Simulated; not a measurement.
# GdSn3, r2SCANh: a self-consistent calculation at fixed positions

Program: an electronic-structure code (development build), plane waves with its own PAW datasets. The cell is a known structure type with other elements put in, at an estimated volume. It was generated, and needn't be a real material.

## Input

Lengths are in Å, energies in eV and positions fractional. Keys for the starting density, mixing and convergence are left out.

```yaml
crystal:
  lattice:
    - [4.736365, 0.0, 0.0]
    - [0.0, 4.736365, 0.0]
    - [0.0, 0.0, 4.736365]
  atoms:
    - { symbol: Gd, position: [0.0, 0.0, 0.0] }
    - { symbol: Sn, position: [0.0, 0.5, 0.5] }
    - { symbol: Sn, position: [0.5, 0.0, 0.5] }
    - { symbol: Sn, position: [0.5, 0.5, 0.0] }
kpoints:
  mp_grid: { grid: [2, 2, 2], shift: [0, 0, 0] }
magnetization:
  spin_polarized: false
scf:
  occupations: { method: fermi_dirac, width: 0.0424 }
hamiltonian:
  pseudopotentials: { kind: paw }
  xc: r2scanh
basis:
  ecutwfc: 500
```

## Result

The hybrid ran on the mesh above. Its free energy and density were then corrected to a 4×4×4 mesh, by adding the change that an r2SCAN run showed between the two meshes.

- Free energy: -27454.3847 eV per cell, -6863.5962 eV per atom (its zero depends on the PAW datasets)
- Valence electrons: 60
- Spin: not polarised

Electrons near each atom are the smooth valence density's integral over a sphere (radii in Å: Gd 1.40, Sn 1.40). The spheres may overlap, only waves up to 11 Å⁻¹ are summed, and the values aren't ionic charges.

| Atom | Electrons |
|---|---|
| Gd 1 | 15.88 |
| Sn 2 | 12.23 |
| Sn 3 | 12.19 |
| Sn 4 | 12.19 |

Long-wave Fourier components of the smooth valence density, as its integral over the cell times exp(-iG·r), in electrons:

| h k l | d, Å | Re | Im |
|---|---|---|---|
| 0 0 1 | 4.736 | 3.13 | 0.00 |
| 0 1 0 | 4.736 | 3.13 | 0.00 |
| 1 0 0 | 4.736 | 3.15 | 0.00 |
| 0 1 1 | 3.349 | 2.58 | 0.00 |
| 0 1 -1 | 3.349 | 2.56 | 0.00 |
| 1 0 1 | 3.349 | 2.50 | 0.00 |
| 1 0 -1 | 3.349 | 2.48 | 0.00 |
| 1 1 0 | 3.349 | 2.50 | 0.00 |
| 1 -1 0 | 3.349 | 2.48 | 0.00 |
| 1 1 1 | 2.735 | 32.1 | 0.00 |
| 1 1 -1 | 2.735 | 32.1 | 0.00 |
| 1 -1 1 | 2.735 | 32.1 | 0.00 |
| 1 -1 -1 | 2.735 | 32.1 | 0.00 |
| 0 0 2 | 2.368 | 27.6 | 0.00 |

This state isn't known to be the ground state.
